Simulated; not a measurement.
# Br6SnK2, a composed functional: a self-consistent calculation at fixed positions

Program: an electronic-structure code (development build), plane waves with its own PAW datasets. The cell is a known structure type with other elements put in, at an estimated volume. It was generated, and needn't be a real material.

## Input

Lengths are in Å, energies in eV and positions fractional. Keys for the starting density, mixing and convergence are left out.

```yaml
crystal:
  lattice:
    - [0.0, 5.235924, 5.235924]
    - [5.235924, 0.0, 5.235924]
    - [5.235924, 5.235924, 0.0]
  atoms:
    - { symbol: Br, position: [0.74535, 0.25465, 0.25465] }
    - { symbol: Br, position: [0.25465, 0.74535, 0.25465] }
    - { symbol: Br, position: [0.25465, 0.74535, 0.74535] }
    - { symbol: Br, position: [0.74535, 0.25465, 0.74535] }
    - { symbol: Br, position: [0.25465, 0.25465, 0.74535] }
    - { symbol: Br, position: [0.74535, 0.74535, 0.25465] }
    - { symbol: Sn, position: [0.5, 0.5, 0.5] }
    - { symbol: K, position: [0.25, 0.25, 0.25] }
    - { symbol: K, position: [0.75, 0.75, 0.75] }
kpoints:
  mp_grid: { grid: [2, 2, 2], shift: [0, 0, 0] }
magnetization:
  spin_polarized: false
scf:
  occupations: { method: fermi_dirac }
hamiltonian:
  pseudopotentials: { kind: paw }
  xc:
    exchange: hjs_pbesol
    correlation: pbesol
    exx: { coeff: 0.185, omega: 0.247 }
basis:
  ecutwfc: 420
```

## Result

The hybrid ran on the mesh above. Its free energy and density were then corrected to a 3×3×3 mesh, by adding the change that a PBEsol run showed between the two meshes.

- Free energy: -25506.7594 eV per cell, -2834.0844 eV per atom (its zero depends on the PAW datasets)
- Valence electrons: 74
- k-points at the start of the run: 3
- Spin: not polarised

Electrons near each atom are the smooth valence density's integral over a sphere (radii in Å: Br 1.40, Sn 1.40, K 1.40). The spheres may overlap, only waves up to 11 Å⁻¹ are summed, and the values aren't ionic charges.

| Atom | Electrons |
|---|---|
| Br 1 | 6.11 |
| Br 2 | 6.11 |
| Br 3 | 6.11 |
| Br 4 | 6.11 |
| Br 5 | 6.11 |
| Br 6 | 6.11 |
| Sn 7 | 12.27 |
| K 8 | 7.78 |
| K 9 | 7.78 |

Long-wave Fourier components of the smooth valence density, as its integral over the cell times exp(-iG·r), in electrons:

| h k l | d, Å | Re | Im |
|---|---|---|---|
| 1 1 1 | 6.046 | -12.8 | 0.00 |
| 0 1 0 | 6.046 | -12.8 | 0.00 |
| 1 0 0 | 6.046 | -12.8 | 0.00 |
| 0 0 1 | 6.046 | -12.8 | 0.00 |
| 0 1 1 | 5.236 | 7.62 | 0.00 |
| 1 0 1 | 5.236 | 7.62 | 0.00 |
| 1 1 0 | 5.236 | 7.62 | 0.00 |
| 0 1 -1 | 3.702 | 13.2 | 0.00 |
| 1 0 -1 | 3.702 | 13.2 | 0.00 |
| 1 1 2 | 3.702 | 13.2 | 0.00 |
| 1 2 1 | 3.702 | 13.2 | 0.00 |
| 1 -1 0 | 3.702 | 13.2 | 0.00 |
| 2 1 1 | 3.702 | 13.2 | 0.00 |
| 0 1 2 | 3.157 | -8.20 | 0.00 |

This state isn't known to be the ground state.
